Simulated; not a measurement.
# V2Se4Na2, r2SCAN: a self-consistent calculation at fixed positions

Program: an electronic-structure code (development build), plane waves with its own PAW datasets. The cell is a known structure type with other elements put in, at an estimated volume. It was generated, and needn't be a real material.

## Input

Lengths are in Å, energies in eV and positions fractional. Keys for the starting density, mixing and convergence are left out.

```yaml
crystal:
  lattice:
    - [1.72171, 2.982089, 0.0]
    - [-1.72171, 2.982089, 0.0]
    - [0.0, -3.976112, 14.421346]
  atoms:
    - { symbol: V, position: [0.0, 0.0, 0.0], spin: 2.0 }
    - { symbol: V, position: [0.0, 0.0, 0.5], spin: 2.0 }
    - { symbol: Se, position: [0.61, 0.61, 0.415] }
    - { symbol: Se, position: [0.61, 0.61, 0.915] }
    - { symbol: Na, position: [0.83, 0.83, 0.245] }
    - { symbol: Na, position: [0.83, 0.83, 0.745] }
    - { symbol: Se, position: [0.4, 0.4, 0.1] }
    - { symbol: Se, position: [0.4, 0.4, 0.6] }
kpoints:
  mp_grid: { grid: [6, 6, 2], shift: [0.5, 0.5, 0.5] }
magnetization:
  spin_polarized: true
scf:
  occupations: { method: fermi_dirac }
hamiltonian:
  pseudopotentials: { kind: paw }
  xc: r2scan
basis:
  ecutwfc: 500
```

## Result

- Free energy: -30730.6999 eV per cell, -3841.3375 eV per atom (its zero depends on the PAW datasets)
- Energy extrapolated to zero smearing: -30730.6216 eV per cell
- Valence electrons: 108
- k-points at the start of the run: 21
- Spin: collinear
- Total spin moment of the cell: about 4.0 μB

Electrons near each atom are the smooth valence density's integral over a sphere (radii in Å: V 1.40, Se 1.40, Na 1.40). The spheres may overlap, only waves up to 11 Å⁻¹ are summed, and the values aren't ionic charges. The spin moments are the program's own, from other spheres that don't overlap.

| Atom | Electrons | Spin moment, μB |
|---|---|---|
| V 1 | 12.72 | 1.68 |
| V 2 | 12.72 | 1.68 |
| Se 3 | 15.47 | -0.04 |
| Se 4 | 15.47 | -0.04 |
| Na 5 | 8.29 | 0.01 |
| Na 6 | 8.29 | 0.01 |
| Se 7 | 15.35 | -0.05 |
| Se 8 | 15.35 | -0.05 |

Long-wave Fourier components of the smooth valence density, as the integral over the cell of the density times exp(-iG·r), in electrons:

| h k l | d, Å | Re | Im |
|---|---|---|---|
| 0 0 2 | 7.211 | 30.6 | -3.30 |
| 0 0 4 | 3.605 | -0.13 | 8.09 |
| 0 1 0 | 2.954 | -11.4 | 12.7 |
| 1 0 0 | 2.954 | -11.4 | 12.7 |
| 1 1 -2 | 2.954 | -11.4 | -12.7 |
| 1 0 -2 | 2.875 | 19.9 | -10.4 |
| 0 1 -2 | 2.875 | 19.9 | -10.4 |
| 1 1 0 | 2.875 | 19.9 | 10.4 |
| 0 1 2 | 2.611 | -24.7 | -6.99 |
| 1 0 2 | 2.611 | -24.7 | -6.99 |
| 1 1 -4 | 2.611 | -24.7 | 7.00 |
| 0 1 -4 | 2.455 | 58.1 | 15.7 |
| 1 0 -4 | 2.455 | 58.1 | 15.7 |
| 1 1 2 | 2.455 | 57.9 | -15.7 |

A later search on this cell and these settings reached a state 1.0 meV per atom lower, so the state above isn't the ground state.
